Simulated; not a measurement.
# Hg2GeRb4, r2SCAN: a self-consistent calculation at fixed positions

Program: an electronic-structure code (development build), plane waves with its own PAW datasets. The cell is disordered. It was generated, and needn't be a real material.

## Input

Lengths are in Å, energies in eV and positions fractional. Keys for the starting density, mixing and convergence are left out.

```yaml
crystal:
  lattice:
    - [7.41733, 0.377615, -0.722174]
    - [0.065352, 6.330143, -0.056563]
    - [0.363235, -0.859801, 6.300822]
  atoms:
    - { symbol: Hg, position: [0.852397, 0.882296, 0.974522] }
    - { symbol: Ge, position: [0.145437, 0.98748, 0.764558] }
    - { symbol: Rb, position: [0.439294, 0.585665, 0.535683] }
    - { symbol: Rb, position: [0.694759, 0.398236, 0.017079] }
    - { symbol: Rb, position: [0.962157, 0.530903, 0.552133] }
    - { symbol: Rb, position: [0.69788, 0.042749, 0.45917] }
    - { symbol: Hg, position: [0.184329, 0.615392, 0.031653] }
kpoints:
  mp_grid: { grid: [3, 3, 3], shift: [0.0, 0.0, 0.5] }
magnetization:
  spin_polarized: false
scf:
  occupations: { method: fermi_dirac }
  lower_state_search: "off"
hamiltonian:
  pseudopotentials: { kind: paw }
  xc: r2scan
basis:
  ecutwfc: 500
```

## Result

- Free energy: -45068.8075 eV per cell, -6438.4011 eV per atom (its zero depends on the PAW datasets)
- Energy extrapolated to zero smearing: -45068.7474 eV per cell
- Valence electrons: 90
- k-points at the start of the run: 14
- Spin: not polarised

Electrons near each atom are the smooth valence density's integral over a sphere (radii in Å: Hg 1.40, Ge 1.40, Rb 1.40). The spheres may overlap, only waves up to 11 Å⁻¹ are summed, and the values aren't ionic charges.

| Atom | Electrons |
|---|---|
| Hg 1 | 18.64 |
| Ge 2 | 12.61 |
| Rb 3 | 7.47 |
| Rb 4 | 7.48 |
| Rb 5 | 7.49 |
| Rb 6 | 7.48 |
| Hg 7 | 18.55 |

Long-wave Fourier components of the smooth valence density, as its integral over the cell times exp(-iG·r), in electrons:

| h k l | d, Å | Re | Im |
|---|---|---|---|
| 1 0 0 | 7.442 | 21.9 | 0.62 |
| 0 0 1 | 6.300 | 22.9 | 13.4 |
| 0 1 0 | 6.256 | 0.71 | 23.7 |
| 1 1 0 | 4.926 | 16.3 | 25.0 |
| 1 0 -1 | 4.900 | 10.0 | -10.6 |
| 0 1 -1 | 4.789 | 3.62 | 3.20 |
| 1 0 1 | 4.722 | 22.8 | 7.31 |
| 1 -1 0 | 4.662 | 0.71 | 1.64 |
| 1 1 -1 | 4.164 | -1.65 | 16.0 |
| 0 1 1 | 4.156 | -1.11 | 26.3 |
| 1 -1 1 | 3.903 | 15.0 | 7.79 |
| 2 0 0 | 3.721 | -16.6 | -7.69 |
| 1 1 1 | 3.648 | 17.4 | 25.3 |
| 1 -1 -1 | 3.610 | -5.59 | -13.4 |

This state isn't known to be the ground state.
